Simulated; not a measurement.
# Ba4Ag4Bi4, r2SCAN: a self-consistent calculation at fixed positions

Program: an electronic-structure code (development build), plane waves with its own PAW datasets. The cell is a slab in vacuum. It was generated, and needn't be a real material.

## Input

Lengths are in Å, energies in eV and positions fractional. Keys for the starting density, mixing and convergence are left out.

```yaml
crystal:
  lattice:
    - [9.112031, 0.0, 0.0]
    - [0.072922, 4.934485, 0.0]
    - [0.0, 0.0, 18.892105]
  atoms:
    - { symbol: Ba, position: [0.00105, 0.749952, 0.119832] }
    - { symbol: Ba, position: [0.00531, 0.252814, 0.340118] }
    - { symbol: Ba, position: [0.503037, 0.753828, 0.111554] }
    - { symbol: Ba, position: [0.508247, 0.247749, 0.340657] }
    - { symbol: Ag, position: [0.248535, 0.24516, 0.034659] }
    - { symbol: Ag, position: [0.247797, 0.755136, 0.262657] }
    - { symbol: Ag, position: [0.753171, 0.231783, 0.189717] }
    - { symbol: Ag, position: [0.758501, 0.765823, 0.417912] }
    - { symbol: Bi, position: [0.746768, 0.262682, 0.036141] }
    - { symbol: Bi, position: [0.755886, 0.728983, 0.26216] }
    - { symbol: Bi, position: [0.269019, 0.242903, 0.190296] }
    - { symbol: Bi, position: [0.248644, 0.75956, 0.423136] }
kpoints:
  mp_grid: { grid: [2, 4, 1], shift: [0.0, 0.0, 0.0] }
magnetization:
  spin_polarized: false
scf:
  occupations: { method: fermi_dirac }
  lower_state_search: "off"
hamiltonian:
  pseudopotentials: { kind: paw }
  xc: r2scan
basis:
  ecutwfc: 500
```

## Result

- Free energy: -103921.6680 eV per cell, -8660.1390 eV per atom (its zero depends on the PAW datasets)
- Energy extrapolated to zero smearing: -103921.5884 eV per cell
- Valence electrons: 176
- k-points at the start of the run: 6
- Spin: not polarised

Electrons near each atom are the smooth valence density's integral over a sphere (radii in Å: Ba 1.40, Ag 1.40, Bi 1.40). The spheres may overlap, only waves up to 11 Å⁻¹ are summed, and the values aren't ionic charges.

| Atom | Electrons |
|---|---|
| Ba 1 | 7.33 |
| Ba 2 | 7.33 |
| Ba 3 | 7.34 |
| Ba 4 | 7.33 |
| Ag 5 | 17.92 |
| Ag 6 | 18.07 |
| Ag 7 | 18.10 |
| Ag 8 | 17.93 |
| Bi 9 | 12.84 |
| Bi 10 | 13.00 |
| Bi 11 | 12.99 |
| Bi 12 | 12.82 |

Long-wave Fourier components of the smooth valence density, as its integral over the cell times exp(-iG·r), in electrons:

| h k l | d, Å | Re | Im |
|---|---|---|---|
| 0 0 1 | 18.892 | 17.1 | -117 |
| 0 0 2 | 9.446 | -14.2 | -5.23 |
| 1 0 0 | 9.111 | 0.45 | 0.33 |
| 1 0 1 | 8.207 | -0.23 | -5.66 |
| 1 0 -1 | 8.207 | -3.43 | -4.85 |
| 1 0 2 | 6.558 | -2.03 | 0.38 |
| 1 0 -2 | 6.558 | 1.60 | -3.19 |
| 0 0 3 | 6.297 | 7.65 | -20.5 |
| 1 0 3 | 5.180 | 4.89 | -7.91 |
| 1 0 -3 | 5.180 | -4.38 | -7.78 |
| 0 1 0 | 4.934 | 3.37 | -0.03 |
| 0 1 1 | 4.774 | 5.50 | -49.6 |
| 0 1 -1 | 4.774 | -8.18 | -45.1 |
| 0 0 4 | 4.723 | 13.5 | 10.1 |

This state isn't known to be the ground state.
